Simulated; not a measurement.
# Mo2InO8Rb, r2SCAN: a self-consistent calculation at fixed positions

Program: an electronic-structure code (development build), plane waves with its own PAW datasets. The cell is strained, with displaced atoms. It was generated, and needn't be a real material.

## Input

Lengths are in Å, energies in eV and positions fractional. Keys for the starting density, mixing and convergence are left out.

```yaml
crystal:
  lattice:
    - [5.864598, -0.040191, -0.007047]
    - [-2.967105, 5.106543, 0.114995]
    - [-0.009235, 0.168679, 7.75546]
  atoms:
    - { symbol: Mo, position: [0.328473, 0.65975, 0.236796] }
    - { symbol: Mo, position: [0.669555, 0.334415, 0.761437] }
    - { symbol: In, position: [0.001573, 0.001343, 0.999402] }
    - { symbol: O, position: [0.33499, 0.665309, 0.488176] }
    - { symbol: O, position: [0.665956, 0.330088, 0.501683] }
    - { symbol: Rb, position: [0.996747, 0.990052, 0.499768] }
    - { symbol: O, position: [0.14769, 0.299261, 0.175] }
    - { symbol: O, position: [0.704252, 0.854083, 0.175064] }
    - { symbol: O, position: [0.148634, 0.845679, 0.174078] }
    - { symbol: O, position: [0.295224, 0.149817, 0.826877] }
    - { symbol: O, position: [0.851114, 0.699661, 0.82359] }
    - { symbol: O, position: [0.848734, 0.152362, 0.826886] }
kpoints:
  mp_grid: { grid: [4, 4, 3], shift: [0.5, 0.5, 0.5] }
magnetization:
  spin_polarized: false
scf:
  occupations: { method: fermi_dirac, width: 0.0497 }
  lower_state_search: "off"
hamiltonian:
  pseudopotentials: { kind: paw }
  xc: r2scan
basis:
  ecutwfc: 500
```

## Result

- Free energy: -23373.0098 eV per cell, -1947.7508 eV per atom (its zero depends on the PAW datasets)
- Energy extrapolated to zero smearing: -23373.0098 eV per cell
- Valence electrons: 98
- k-points at the start of the run: 24
- Spin: not polarised

Electrons near each atom are the smooth valence density's integral over a sphere (radii in Å: Mo 1.40, In 1.40, O 0.95, Rb 1.40). The spheres may overlap, only waves up to 11 Å⁻¹ are summed, and the values aren't ionic charges.

| Atom | Electrons |
|---|---|
| Mo 1 | 12.88 |
| Mo 2 | 12.78 |
| In 3 | 12.06 |
| O 4 | 5.48 |
| O 5 | 5.44 |
| Rb 6 | 7.47 |
| O 7 | 5.67 |
| O 8 | 5.68 |
| O 9 | 5.68 |
| O 10 | 5.69 |
| O 11 | 5.65 |
| O 12 | 5.69 |

Long-wave Fourier components of the smooth valence density, as its integral over the cell times exp(-iG·r), in electrons:

| h k l | d, Å | Re | Im |
|---|---|---|---|
| 0 0 1 | 7.750 | 9.93 | -0.38 |
| 1 -1 0 | 5.110 | 10.0 | 0.01 |
| 0 1 0 | 5.082 | 9.67 | -0.01 |
| 1 0 0 | 5.050 | 10.9 | 0.07 |
| 0 1 1 | 4.338 | 35.6 | -0.03 |
| 1 -1 -1 | 4.313 | -11.5 | 0.23 |
| 1 0 1 | 4.270 | -11.1 | -0.35 |
| 1 -1 1 | 4.220 | 35.5 | 0.38 |
| 1 0 -1 | 4.193 | 35.7 | -0.40 |
| 0 1 -1 | 4.168 | -10.8 | -0.77 |
| 0 0 2 | 3.875 | -11.5 | 0.57 |
| 0 1 2 | 3.148 | 17.7 | 0.03 |
| 1 -1 -2 | 3.123 | 4.30 | -0.17 |
| 1 0 2 | 3.104 | 3.72 | -0.29 |

This state isn't known to be the ground state.
